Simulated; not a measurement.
# As2Cu2Rb2, a composed functional: a self-consistent calculation at fixed positions

Program: an electronic-structure code (development build), plane waves with its own PAW datasets. The cell is a known structure type with other elements put in, at an estimated volume. It was generated, and needn't be a real material.

## Input

Lengths are in Å, energies in eV and positions fractional. Keys for the starting density, mixing and convergence are left out.

```yaml
crystal:
  lattice:
    - [4.356844, 0.0, 0.0]
    - [0.0, 4.356844, 0.0]
    - [0.0, 0.0, 7.984906]
  atoms:
    - { symbol: As, position: [0.0, 0.5, 0.1884], spin: 0.0 }
    - { symbol: As, position: [0.5, 0.0, 0.8116], spin: 0.0 }
    - { symbol: Cu, position: [0.0, 0.0, 0.0], spin: 1.0 }
    - { symbol: Cu, position: [0.5, 0.5, 0.0], spin: -1.0 }
    - { symbol: Rb, position: [0.0, 0.5, 0.6434], spin: 0.0 }
    - { symbol: Rb, position: [0.5, 0.0, 0.3566], spin: 0.0 }
kpoints:
  mp_grid: { grid: [3, 3, 1], shift: [0, 0, 0] }
magnetization:
  spin_polarized: true
scf:
  occupations: { method: fermi_dirac, width: 0.0813 }
hamiltonian:
  pseudopotentials: { kind: paw }
  xc: { exchange: pbe, correlation: pbe, exx: { coeff: 0.155 } }
basis:
  ecutwfc: 420
```

## Result

The hybrid ran on the mesh above. Its free energy and density were then corrected to a 4×4×3 mesh, by adding the change that a PBE run showed between the two meshes.

- Free energy: -29500.9191 eV per cell, -4916.8198 eV per atom (its zero depends on the PAW datasets)
- Valence electrons: 86
- k-points at the start of the run: 3
- Spin: collinear
- Total spin moment of the cell: about 0.5 μB

Electrons near each atom are the smooth valence density's integral over a sphere (radii in Å: As 1.40, Cu 1.40, Rb 1.40). The spheres may overlap, only waves up to 11 Å⁻¹ are summed, and the values aren't ionic charges. The spin moments are the program's own, from other spheres that don't overlap.

| Atom | Electrons | Spin moment, μB |
|---|---|---|
| As 1 | 13.95 | 0.10 |
| As 2 | 13.95 | 0.10 |
| Cu 3 | 18.31 | 0.06 |
| Cu 4 | 18.31 | 0.06 |
| Rb 5 | 7.49 | 0.01 |
| Rb 6 | 7.49 | 0.01 |

Long-wave Fourier components of the smooth valence density, as its integral over the cell times exp(-iG·r), in electrons:

| h k l | d, Å | Re | Im |
|---|---|---|---|
| 0 0 1 | 7.985 | 37.4 | 0.00 |
| 0 0 2 | 3.993 | 12.7 | 0.00 |
| 0 1 1 | 3.825 | 0.00 | 13.0 |
| 0 1 -1 | 3.825 | 0.00 | -13.0 |
| 1 0 1 | 3.825 | 0.00 | -13.0 |
| 1 0 -1 | 3.825 | 0.00 | 13.0 |
| 1 1 0 | 3.081 | 0.34 | 0.00 |
| 1 -1 0 | 3.081 | 0.34 | 0.00 |
| 0 1 2 | 2.943 | 0.00 | 21.6 |
| 0 1 -2 | 2.943 | 0.00 | -21.6 |
| 1 0 2 | 2.943 | 0.00 | -21.6 |
| 1 0 -2 | 2.943 | 0.00 | 21.6 |
| 1 1 1 | 2.874 | 26.2 | 0.00 |
| 1 1 -1 | 2.874 | 26.2 | 0.00 |

This state isn't known to be the ground state.
